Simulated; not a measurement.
# Cu2TmGe2, PBE: a self-consistent calculation at fixed positions

Program: an electronic-structure code (development build), plane waves with its own PAW datasets. The cell matches entry 1533159 of the Crystallography Open Database, at 1.046 times its volume per atom.

## Input

Lengths are in Å, energies in eV and positions fractional. Keys for the starting density, mixing and convergence are left out.

```yaml
crystal:
  lattice:
    - [0.0, 4.052258, 0.0]
    - [4.052258, 0.0, 0.0]
    - [2.026129, 2.026129, -5.24278]
  atoms:
    - { symbol: Cu, position: [0.3823, 0.3823, 0.2354] }
    - { symbol: Cu, position: [0.6177, 0.6177, 0.7646] }
    - { symbol: Tm, position: [0.0, 0.0, 0.0] }
    - { symbol: Ge, position: [0.75, 0.25, 0.5] }
    - { symbol: Ge, position: [0.25, 0.75, 0.5] }
kpoints:
  mp_grid: { grid: [5, 5, 4], shift: [0.0, 0.0, 0.5] }
magnetization:
  spin_polarized: false
scf:
  occupations: { method: fermi_dirac }
  lower_state_search: "off"
hamiltonian:
  pseudopotentials: { kind: paw }
  xc: pbe
basis:
  ecutwfc: 420
```

## Result

- Free energy: -34753.2129 eV per cell, -6950.6426 eV per atom (its zero depends on the PAW datasets)
- Energy extrapolated to zero smearing: -34753.0137 eV per cell
- Valence electrons: 89
- k-points at the start of the run: 30
- Spin: not polarised

Electrons near each atom are the smooth valence density's integral over a sphere (radii in Å: Cu 1.40, Tm 1.40, Ge 1.40). The spheres may overlap, only waves up to 11 Å⁻¹ are summed, and the values aren't ionic charges.

| Atom | Electrons |
|---|---|
| Cu 1 | 18.88 |
| Cu 2 | 18.88 |
| Tm 3 | 20.84 |
| Ge 4 | 13.06 |
| Ge 5 | 13.06 |

Long-wave Fourier components of the smooth valence density, as its integral over the cell times exp(-iG·r), in electrons:

| h k l | d, Å | Re | Im |
|---|---|---|---|
| 0 0 1 | 5.243 | -1.25 | 0.00 |
| 0 1 0 | 3.780 | -5.89 | 0.00 |
| 0 1 1 | 3.780 | -5.89 | 0.00 |
| 1 0 0 | 3.780 | -5.89 | 0.00 |
| 1 0 1 | 3.780 | -5.89 | 0.00 |
| 1 1 1 | 2.865 | 24.9 | 0.00 |
| 1 -1 0 | 2.865 | 24.9 | 0.00 |
| 0 1 2 | 2.647 | 31.1 | 0.00 |
| 0 1 -1 | 2.647 | 31.1 | 0.00 |
| 1 0 2 | 2.647 | 31.1 | 0.00 |
| 1 0 -1 | 2.647 | 31.1 | 0.00 |
| 0 0 2 | 2.621 | 5.50 | 0.00 |
| 1 1 0 | 2.514 | 33.8 | 0.00 |
| 1 1 2 | 2.514 | 33.8 | 0.00 |

This state isn't known to be the ground state.
